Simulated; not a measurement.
# SbP2N8Cs, a composed functional: a self-consistent calculation at fixed positions

Program: an electronic-structure code (development build), plane waves with its own PAW datasets. The cell is a known structure type with other elements put in, at an estimated volume. It was generated, and needn't be a real material.

## Input

Lengths are in Å, energies in eV and positions fractional. Keys for the starting density, mixing and convergence are left out.

```yaml
crystal:
  lattice:
    - [4.945753, 0.0, 0.0]
    - [-2.472877, 4.283152, 0.0]
    - [0.0, 0.0, 9.457679]
  atoms:
    - { symbol: Sb, position: [0.0, 0.0, 0.5] }
    - { symbol: P, position: [0.33333, 0.66667, 0.6881] }
    - { symbol: P, position: [0.66667, 0.33333, 0.3119] }
    - { symbol: "N", position: [0.33333, 0.66667, 0.848] }
    - { symbol: "N", position: [0.66667, 0.33333, 0.152] }
    - { symbol: "N", position: [0.351, 0.056, 0.3754] }
    - { symbol: "N", position: [0.944, 0.295, 0.3754] }
    - { symbol: "N", position: [0.705, 0.649, 0.3754] }
    - { symbol: "N", position: [0.649, 0.944, 0.6246] }
    - { symbol: "N", position: [0.056, 0.705, 0.6246] }
    - { symbol: "N", position: [0.295, 0.351, 0.6246] }
    - { symbol: Cs, position: [0.0, 0.0, 0.0] }
kpoints:
  mp_grid: { grid: [4, 4, 2], shift: [0.0, 0.0, 0.5] }
magnetization:
  spin_polarized: false
scf:
  occupations: { method: fermi_dirac }
  lower_state_search: "off"
hamiltonian:
  pseudopotentials: { kind: paw }
  xc: { exchange: { slater: 0.48, pbe: 0.52 }, correlation: pbe }
basis:
  ecutwfc: 420
```

## Result

- Free energy: -16409.2145 eV per cell, -1367.4345 eV per atom (its zero depends on the PAW datasets)
- Energy extrapolated to zero smearing: -16409.0353 eV per cell
- Valence electrons: 74
- k-points at the start of the run: 6
- Spin: not polarised

Electrons near each atom are the smooth valence density's integral over a sphere (radii in Å: Sb 1.40, P 1.39, N 1.02, Cs 1.40). The spheres may overlap, only waves up to 11 Å⁻¹ are summed, and the values aren't ionic charges.

| Atom | Electrons |
|---|---|
| Sb 1 | 14.08 |
| P 2 | 8.64 |
| P 3 | 8.64 |
| N 4 | 4.86 |
| N 5 | 4.86 |
| N 6 | 4.96 |
| N 7 | 4.96 |
| N 8 | 4.96 |
| N 9 | 4.96 |
| N 10 | 4.96 |
| N 11 | 4.96 |
| Cs 12 | 6.67 |

Long-wave Fourier components of the smooth valence density, as its integral over the cell times exp(-iG·r), in electrons:

| h k l | d, Å | Re | Im |
|---|---|---|---|
| 0 0 1 | 9.458 | -24.3 | 0.00 |
| 0 0 2 | 4.729 | 9.88 | 0.00 |
| 0 1 0 | 4.283 | 9.49 | 0.00 |
| 1 0 0 | 4.283 | 9.49 | 0.00 |
| 1 -1 0 | 4.283 | 9.49 | 0.00 |
| 0 1 1 | 3.902 | -20.0 | 0.00 |
| 0 1 -1 | 3.902 | 4.83 | 0.00 |
| 1 0 1 | 3.902 | 4.83 | 0.00 |
| 1 0 -1 | 3.902 | -20.0 | 0.00 |
| 1 -1 1 | 3.902 | -20.0 | 0.00 |
| 1 -1 -1 | 3.902 | 4.83 | 0.00 |
| 0 1 2 | 3.175 | 14.8 | 0.00 |
| 0 1 -2 | 3.175 | 15.0 | 0.00 |
| 1 0 2 | 3.175 | 15.0 | 0.00 |

This state isn't known to be the ground state.
